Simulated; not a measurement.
# Ti2Fe2O6, r2SCAN: a self-consistent calculation at fixed positions

Program: an electronic-structure code (development build), plane waves with its own PAW datasets. The cell is a known structure type with other elements put in, at an estimated volume. It was generated, and needn't be a real material.

## Input

Lengths are in Å, energies in eV and positions fractional. Keys for the starting density, mixing and convergence are left out.

```yaml
crystal:
  lattice:
    - [2.55516664, 4.42567147, 0.0]
    - [-2.55516664, 4.42567147, 0.0]
    - [0.0, -2.95044765, 4.66894526]
  atoms:
    - { symbol: Ti, position: [0.3506, 0.3506, 0.0518] }
    - { symbol: Ti, position: [0.6494, 0.6494, 0.9482] }
    - { symbol: Fe, position: [0.1445, 0.1445, 0.4335] }
    - { symbol: Fe, position: [0.8555, 0.8555, 0.5665] }
    - { symbol: O, position: [0.5606, 0.9482, 0.7365] }
    - { symbol: O, position: [0.2277, 0.5606, 0.7365] }
    - { symbol: O, position: [0.9482, 0.2277, 0.7365] }
    - { symbol: O, position: [0.4394, 0.0518, 0.2635] }
    - { symbol: O, position: [0.7723, 0.4394, 0.2635] }
    - { symbol: O, position: [0.0518, 0.7723, 0.2635] }
kpoints:
  mp_grid: { grid: [4, 4, 4], shift: [0.0, 0.0, 0.0] }
magnetization:
  spin_polarized: false
scf:
  occupations: { method: fermi_dirac, width: 0.0155 }
  lower_state_search: "off"
hamiltonian:
  pseudopotentials: { kind: paw }
  xc: r2scan
total_charge: -2
basis:
  ecutwfc: 500
```

## Result

- Free energy: -17373.2281 eV per cell, -1737.3228 eV per atom (its zero depends on the PAW datasets)
- Energy extrapolated to zero smearing: -17373.2237 eV per cell
- Valence electrons: 94
- k-points at the start of the run: 14
- Spin: not polarised

Electrons near each atom are the smooth valence density's integral over a sphere (radii in Å: Ti 1.40, Fe 1.40, O 0.95). The spheres may overlap, only waves up to 11 Å⁻¹ are summed, and the values aren't ionic charges.

| Atom | Electrons |
|---|---|
| Ti 1 | 11.34 |
| Ti 2 | 11.34 |
| Fe 3 | 16.68 |
| Fe 4 | 16.68 |
| O 5 | 5.81 |
| O 6 | 5.81 |
| O 7 | 5.81 |
| O 8 | 5.81 |
| O 9 | 5.81 |
| O 10 | 5.81 |

Long-wave Fourier components of the smooth valence density, as its integral over the cell times exp(-iG·r), in electrons:

| h k l | d, Å | Re | Im |
|---|---|---|---|
| 0 0 1 | 4.669 | -9.87 | 0.00 |
| 1 0 0 | 4.220 | 7.42 | 0.00 |
| 0 1 0 | 4.220 | 7.42 | 0.00 |
| 1 1 -1 | 4.220 | 7.42 | 0.00 |
| 0 1 -1 | 3.741 | -14.3 | 0.00 |
| 1 0 -1 | 3.741 | -14.3 | 0.00 |
| 1 1 0 | 3.741 | -14.3 | 0.00 |
| 1 0 1 | 2.746 | -27.8 | 0.00 |
| 0 1 1 | 2.746 | -27.8 | 0.00 |
| 1 1 -2 | 2.746 | -27.8 | 0.00 |
| 1 2 -1 | 2.555 | 21.9 | 0.00 |
| 1 -1 0 | 2.555 | 21.9 | 0.00 |
| 2 1 -1 | 2.555 | 21.9 | 0.00 |
| 0 1 -2 | 2.367 | -3.99 | 0.00 |

This state isn't known to be the ground state.
